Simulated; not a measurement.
# LiBa2RuO6, PBEsol: a self-consistent calculation at fixed positions

Program: an electronic-structure code (development build), plane waves with its own PAW datasets. The cell is a known structure type with other elements put in, at an estimated volume. It was generated, and needn't be a real material.

## Input

Lengths are in Å, energies in eV and positions fractional. Keys for the starting density, mixing and convergence are left out.

```yaml
crystal:
  lattice:
    - [0.0, 4.077267, 4.077267]
    - [4.077267, 0.0, 4.077267]
    - [4.077267, 4.077267, 0.0]
  atoms:
    - { symbol: Li, position: [0.5, 0.5, 0.5] }
    - { symbol: Ba, position: [0.25, 0.25, 0.25] }
    - { symbol: Ba, position: [0.75, 0.75, 0.75] }
    - { symbol: Ru, position: [0.0, 0.0, 0.0] }
    - { symbol: O, position: [0.767, 0.233, 0.233] }
    - { symbol: O, position: [0.233, 0.767, 0.233] }
    - { symbol: O, position: [0.233, 0.767, 0.767] }
    - { symbol: O, position: [0.767, 0.233, 0.767] }
    - { symbol: O, position: [0.233, 0.233, 0.767] }
    - { symbol: O, position: [0.767, 0.767, 0.233] }
kpoints:
  mp_grid: { grid: [4, 4, 4], shift: [0.0, 0.0, 0.0] }
magnetization:
  spin_polarized: false
scf:
  occupations: { method: fermi_dirac, width: 0.0514 }
  lower_state_search: "off"
hamiltonian:
  pseudopotentials: { kind: paw }
  xc: pbesol
basis:
  ecutwfc: 420
```

## Result

- Free energy: -21114.3048 eV per cell, -2111.4305 eV per atom (its zero depends on the PAW datasets)
- Energy extrapolated to zero smearing: -21114.2849 eV per cell
- Valence electrons: 75
- k-points at the start of the run: 8
- Spin: not polarised

Electrons near each atom are the smooth valence density's integral over a sphere (radii in Å: Li 1.40, Ba 1.40, Ru 1.40, O 0.95). The spheres may overlap, only waves up to 11 Å⁻¹ are summed, and the values aren't ionic charges.

| Atom | Electrons |
|---|---|
| Li 1 | 3.02 |
| Ba 2 | 7.37 |
| Ba 3 | 7.37 |
| Ru 4 | 16.36 |
| O 5 | 5.62 |
| O 6 | 5.62 |
| O 7 | 5.62 |
| O 8 | 5.62 |
| O 9 | 5.62 |
| O 10 | 5.62 |

Long-wave Fourier components of the smooth valence density, as its integral over the cell times exp(-iG·r), in electrons:

| h k l | d, Å | Re | Im |
|---|---|---|---|
| 0 0 1 | 4.708 | 13.6 | 0.00 |
| 0 1 0 | 4.708 | 13.6 | 0.00 |
| 1 0 0 | 4.708 | 13.6 | 0.00 |
| 1 1 1 | 4.708 | 13.6 | 0.00 |
| 0 1 1 | 4.077 | 13.7 | 0.00 |
| 1 0 1 | 4.077 | 13.7 | 0.00 |
| 1 1 0 | 4.077 | 13.7 | 0.00 |
| 0 1 -1 | 2.883 | 8.83 | 0.00 |
| 1 0 -1 | 2.883 | 8.83 | 0.00 |
| 1 1 2 | 2.883 | 8.83 | 0.00 |
| 1 -1 0 | 2.883 | 8.83 | 0.00 |
| 1 2 1 | 2.883 | 8.83 | 0.00 |
| 2 1 1 | 2.883 | 8.83 | 0.00 |
| 0 1 2 | 2.459 | 5.14 | 0.00 |

This state isn't known to be the ground state.
